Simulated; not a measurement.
# MgZnAg2, r2SCAN: a self-consistent calculation at fixed positions

Program: an electronic-structure code (development build), plane waves with its own PAW datasets. The cell is strained, with displaced atoms. It was generated, and needn't be a real material.

## Input

Lengths are in Å, energies in eV and positions fractional. Keys for the starting density, mixing and convergence are left out.

```yaml
crystal:
  lattice:
    - [0.018524, 3.202002, 3.13553]
    - [3.203898, -0.129901, 3.283954]
    - [3.11151, 3.258039, -0.037513]
  atoms:
    - { symbol: Mg, position: [0.017872, 0.01646, 0.025878] }
    - { symbol: Zn, position: [0.490466, 0.508828, 0.497608] }
    - { symbol: Ag, position: [0.240925, 0.234055, 0.256847] }
    - { symbol: Ag, position: [0.796804, 0.734556, 0.724422] }
kpoints:
  mp_grid: { grid: [5, 5, 5], shift: [0.5, 0.5, 0.0] }
magnetization:
  spin_polarized: false
scf:
  occupations: { method: fermi_dirac }
  lower_state_search: "off"
hamiltonian:
  pseudopotentials: { kind: paw }
  xc: r2scan
basis:
  ecutwfc: 500
```

## Result

- Free energy: -20460.1890 eV per cell, -5115.0472 eV per atom (its zero depends on the PAW datasets)
- Energy extrapolated to zero smearing: -20460.1747 eV per cell
- Valence electrons: 60
- k-points at the start of the run: 63
- Spin: not polarised

Electrons near each atom are the smooth valence density's integral over a sphere (radii in Å: Mg 1.40, Zn 1.40, Ag 1.40). The spheres may overlap, only waves up to 11 Å⁻¹ are summed, and the values aren't ionic charges.

| Atom | Electrons |
|---|---|
| Mg 1 | 9.12 |
| Zn 2 | 11.26 |
| Ag 3 | 18.16 |
| Ag 4 | 18.18 |

Long-wave Fourier components of the smooth valence density, as its integral over the cell times exp(-iG·r), in electrons:

| h k l | d, Å | Re | Im |
|---|---|---|---|
| 0 1 0 | 3.862 | -1.65 | -0.29 |
| 0 0 1 | 3.715 | -4.67 | -1.58 |
| 1 1 1 | 3.665 | -4.34 | -3.13 |
| 1 0 0 | 3.635 | 3.32 | -2.01 |
| 1 0 1 | 3.290 | -10.9 | 0.25 |
| 1 1 0 | 3.223 | -10.2 | -1.02 |
| 0 1 1 | 3.147 | -10.0 | -6.38 |
| 0 1 -1 | 2.370 | 33.8 | 0.67 |
| 1 -1 0 | 2.299 | 32.3 | -3.43 |
| 1 2 1 | 2.291 | 32.0 | -0.42 |
| 1 1 2 | 2.250 | 31.4 | -1.02 |
| 2 1 1 | 2.240 | 30.9 | -3.81 |
| 1 0 -1 | 2.214 | 30.9 | -2.60 |
| 1 -1 1 | 2.023 | 0.53 | -2.04 |

This state isn't known to be the ground state.
